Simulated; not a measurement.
# Tl2CdSnSb4, PBE: a self-consistent calculation at fixed positions

Program: an electronic-structure code (development build), plane waves with its own PAW datasets. The cell is a known structure type with other elements put in, at an estimated volume. It was generated, and needn't be a real material.

## Input

Lengths are in Å, energies in eV and positions fractional. Keys for the starting density, mixing and convergence are left out.

```yaml
crystal:
  lattice:
    - [-4.144987, 4.144987, 3.550716]
    - [4.144987, -4.144987, 3.550716]
    - [4.144987, 4.144987, -3.550716]
  atoms:
    - { symbol: Tl, position: [0.5, 0.0, 0.5] }
    - { symbol: Tl, position: [0.0, 0.5, 0.5] }
    - { symbol: Cd, position: [0.5, 0.5, 0.0] }
    - { symbol: Sn, position: [0.0, 0.0, 0.0] }
    - { symbol: Sb, position: [0.42166, 0.42166, 0.36418] }
    - { symbol: Sb, position: [0.57834, 0.94252, 0.0] }
    - { symbol: Sb, position: [0.05748, 0.05748, 0.63582] }
    - { symbol: Sb, position: [0.94252, 0.57834, 0.0] }
kpoints:
  mp_grid: { grid: [4, 4, 3], shift: [0.5, 0.5, 0.5] }
magnetization:
  spin_polarized: false
scf:
  occupations: { method: fermi_dirac, width: 0.0326 }
  lower_state_search: "off"
hamiltonian:
  pseudopotentials: { kind: paw }
  xc: pbe
basis:
  ecutwfc: 420
```

## Result

- Free energy: -63103.0790 eV per cell, -7887.8849 eV per atom (its zero depends on the PAW datasets)
- Energy extrapolated to zero smearing: -63103.0691 eV per cell
- Valence electrons: 120
- k-points at the start of the run: 16
- Spin: not polarised

Electrons near each atom are the smooth valence density's integral over a sphere (radii in Å: Tl 1.40, Cd 1.40, Sn 1.40, Sb 1.40). The spheres may overlap, only waves up to 11 Å⁻¹ are summed, and the values aren't ionic charges.

| Atom | Electrons |
|---|---|
| Tl 1 | 11.18 |
| Tl 2 | 11.18 |
| Cd 3 | 18.80 |
| Sn 4 | 12.42 |
| Sb 5 | 13.04 |
| Sb 6 | 13.04 |
| Sb 7 | 13.03 |
| Sb 8 | 13.04 |

Long-wave Fourier components of the smooth valence density, as its integral over the cell times exp(-iG·r), in electrons:

| h k l | d, Å | Re | Im |
|---|---|---|---|
| 0 0 1 | 5.862 | 16.8 | 0.00 |
| 1 -1 0 | 5.862 | 16.8 | 0.00 |
| 0 1 0 | 5.393 | -4.58 | 0.00 |
| 0 1 -1 | 5.393 | -4.57 | 0.00 |
| 1 0 0 | 5.393 | -4.58 | 0.00 |
| 1 0 -1 | 5.393 | -4.57 | 0.00 |
| 1 -1 1 | 4.145 | 15.2 | 0.00 |
| 1 -1 -1 | 4.145 | 15.2 | 0.00 |
| 1 1 -1 | 3.551 | 0.47 | 0.00 |
| 0 1 1 | 3.287 | -6.13 | 26.0 |
| 0 1 -2 | 3.287 | -6.14 | 26.0 |
| 1 0 1 | 3.287 | -6.13 | 26.0 |
| 1 0 -2 | 3.287 | -6.14 | 26.0 |
| 1 -2 0 | 3.287 | -6.13 | 26.0 |

This state isn't known to be the ground state.
